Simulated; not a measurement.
# Os4Se8, PBE: a self-consistent calculation at fixed positions

Program: an electronic-structure code (development build), plane waves with its own PAW datasets. The cell is a slab in vacuum. It was generated, and needn't be a real material.

## Input

Lengths are in Å, energies in eV and positions fractional. Keys for the starting density, mixing and convergence are left out.

```yaml
crystal:
  lattice:
    - [6.060886, 0.0, 0.0]
    - [0.007854, 6.050027, 0.0]
    - [0.0, 0.0, 24.1063714]
  atoms:
    - { symbol: Os, position: [0.994219, 0.026667, 0.38732767] }
    - { symbol: Os, position: [0.485032, 0.497546, 0.39420937] }
    - { symbol: Os, position: [0.022304, 0.498731, 0.51363854] }
    - { symbol: Os, position: [0.486648, 0.000539, 0.52385721] }
    - { symbol: Se, position: [0.349602, 0.404429, 0.48533892] }
    - { symbol: Se, position: [0.897245, 0.133587, 0.53527302] }
    - { symbol: Se, position: [0.631077, 0.88706, 0.42781864] }
    - { symbol: Se, position: [0.142169, 0.58106, 0.60519578] }
    - { symbol: Se, position: [0.647554, 0.618862, 0.54423296] }
    - { symbol: Se, position: [0.145716, 0.914454, 0.49096189] }
    - { symbol: Se, position: [0.382229, 0.113234, 0.61267233] }
    - { symbol: Se, position: [0.889599, 0.348216, 0.42552384] }
kpoints:
  mp_grid: { grid: [3, 3, 1], shift: [0.0, 0.5, 0.0] }
magnetization:
  spin_polarized: false
scf:
  occupations: { method: fermi_dirac }
hamiltonian:
  pseudopotentials: { kind: paw }
  xc: pbe
basis:
  ecutwfc: 420
efield:
  axis: 3
  dipole_correction: true
```

## Result

- Free energy: -89279.7125 eV per cell, -7439.9760 eV per atom (its zero depends on the PAW datasets)
- Energy extrapolated to zero smearing: -89279.5250 eV per cell
- Valence electrons: 192
- k-points at the start of the run: 5
- Spin: not polarised

Electrons near each atom are the smooth valence density's integral over a sphere (radii in Å: Os 1.40, Se 1.40). The spheres may overlap, only waves up to 11 Å⁻¹ are summed, and the values aren't ionic charges.

| Atom | Electrons |
|---|---|
| Os 1 | 14.67 |
| Os 2 | 14.50 |
| Os 3 | 15.33 |
| Os 4 | 15.01 |
| Se 5 | 15.48 |
| Se 6 | 15.25 |
| Se 7 | 14.98 |
| Se 8 | 14.86 |
| Se 9 | 15.02 |
| Se 10 | 15.35 |
| Se 11 | 14.87 |
| Se 12 | 15.29 |

Long-wave Fourier components of the smooth valence density, as the integral over the cell of the density times exp(-iG·r), in electrons:

| h k l | d, Å | Re | Im |
|---|---|---|---|
| 0 0 1 | 24.106 | -171 | -4.86 |
| 0 0 2 | 12.053 | 119 | 6.98 |
| 0 0 3 | 8.036 | -56.4 | -4.98 |
| 1 0 0 | 6.061 | 2.77 | -7.88 |
| 0 1 0 | 6.050 | 0.23 | -9.09 |
| 0 0 4 | 6.027 | 7.62 | -0.83 |
| 1 0 1 | 5.878 | 11.9 | 2.68 |
| 1 0 -1 | 5.878 | -17.9 | 8.57 |
| 0 1 1 | 5.868 | -1.51 | 5.88 |
| 0 1 -1 | 5.868 | 1.88 | 8.93 |
| 1 0 2 | 5.415 | -18.6 | 3.16 |
| 1 0 -2 | 5.415 | 25.8 | -4.55 |
| 0 1 2 | 5.407 | 2.26 | -1.03 |
| 0 1 -2 | 5.407 | -4.12 | -5.63 |

This state isn't known to be the ground state.
